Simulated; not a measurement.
# N2Ge10, PBE: a self-consistent calculation at fixed positions

Program: an electronic-structure code (development build), plane waves with its own PAW datasets. The cell is a known structure type with other elements put in, at an estimated volume. It was generated, and needn't be a real material.

## Input

Lengths are in Å, energies in eV and positions fractional. Keys for the starting density, mixing and convergence are left out.

```yaml
crystal:
  lattice:
    - [0.0, 4.463468, 0.0]
    - [7.641335, 0.0, 0.0]
    - [3.820668, 2.231734, -6.283828]
  atoms:
    - { symbol: "N", position: [0.0326, 0.7826, 0.4348] }
    - { symbol: "N", position: [0.9674, 0.2174, 0.5652] }
    - { symbol: Ge, position: [0.2897, 0.0397, 0.9206] }
    - { symbol: Ge, position: [0.7103, 0.9603, 0.0794] }
    - { symbol: Ge, position: [0.8076, 0.711, 0.8848] }
    - { symbol: Ge, position: [0.8076, 0.4042, 0.8848] }
    - { symbol: Ge, position: [0.1924, 0.5958, 0.1152] }
    - { symbol: Ge, position: [0.1924, 0.289, 0.1152] }
    - { symbol: Ge, position: [0.3774, 0.4028, 0.7452] }
    - { symbol: Ge, position: [0.3774, 0.852, 0.7452] }
    - { symbol: Ge, position: [0.6226, 0.148, 0.2548] }
    - { symbol: Ge, position: [0.6226, 0.5972, 0.2548] }
kpoints:
  mp_grid: { grid: [4, 3, 3], shift: [0.0, 0.0, 0.0] }
magnetization:
  spin_polarized: false
scf:
  occupations: { method: fermi_dirac }
  lower_state_search: "off"
hamiltonian:
  pseudopotentials: { kind: paw }
  xc: pbe
total_charge: -1
basis:
  ecutwfc: 420
```

## Result

- Free energy: -43691.1307 eV per cell, -3640.9276 eV per atom (its zero depends on the PAW datasets)
- Energy extrapolated to zero smearing: -43690.9485 eV per cell
- Valence electrons: 151
- k-points at the start of the run: 14
- Spin: not polarised

Electrons near each atom are the smooth valence density's integral over a sphere (radii in Å: N 1.02, Ge 1.40). The spheres may overlap, only waves up to 11 Å⁻¹ are summed, and the values aren't ionic charges.

| Atom | Electrons |
|---|---|
| N 1 | 4.19 |
| N 2 | 4.19 |
| Ge 3 | 13.25 |
| Ge 4 | 13.25 |
| Ge 5 | 13.35 |
| Ge 6 | 13.35 |
| Ge 7 | 13.35 |
| Ge 8 | 13.35 |
| Ge 9 | 13.15 |
| Ge 10 | 13.15 |
| Ge 11 | 13.15 |
| Ge 12 | 13.15 |

Long-wave Fourier components of the smooth valence density, as its integral over the cell times exp(-iG·r), in electrons:

| h k l | d, Å | Re | Im |
|---|---|---|---|
| 0 1 0 | 6.529 | -6.19 | 0.00 |
| 0 1 1 | 6.529 | -6.19 | 0.00 |
| 0 0 1 | 6.284 | 49.9 | 0.00 |
| 1 0 0 | 4.206 | -13.9 | 0.00 |
| 1 0 1 | 4.206 | 13.9 | 0.00 |
| 0 2 1 | 3.821 | -26.9 | 0.00 |
| 0 1 2 | 3.673 | 4.81 | 0.00 |
| 0 1 -1 | 3.673 | 4.81 | 0.00 |
| 1 1 2 | 3.285 | 15.8 | 0.00 |
| 1 -1 -1 | 3.285 | -15.8 | 0.00 |
| 1 1 0 | 3.285 | -15.8 | 0.00 |
| 1 -1 1 | 3.285 | 15.8 | 0.00 |
| 0 2 0 | 3.265 | 1.77 | 0.00 |
| 0 2 2 | 3.265 | 1.77 | 0.00 |

This state isn't known to be the ground state.
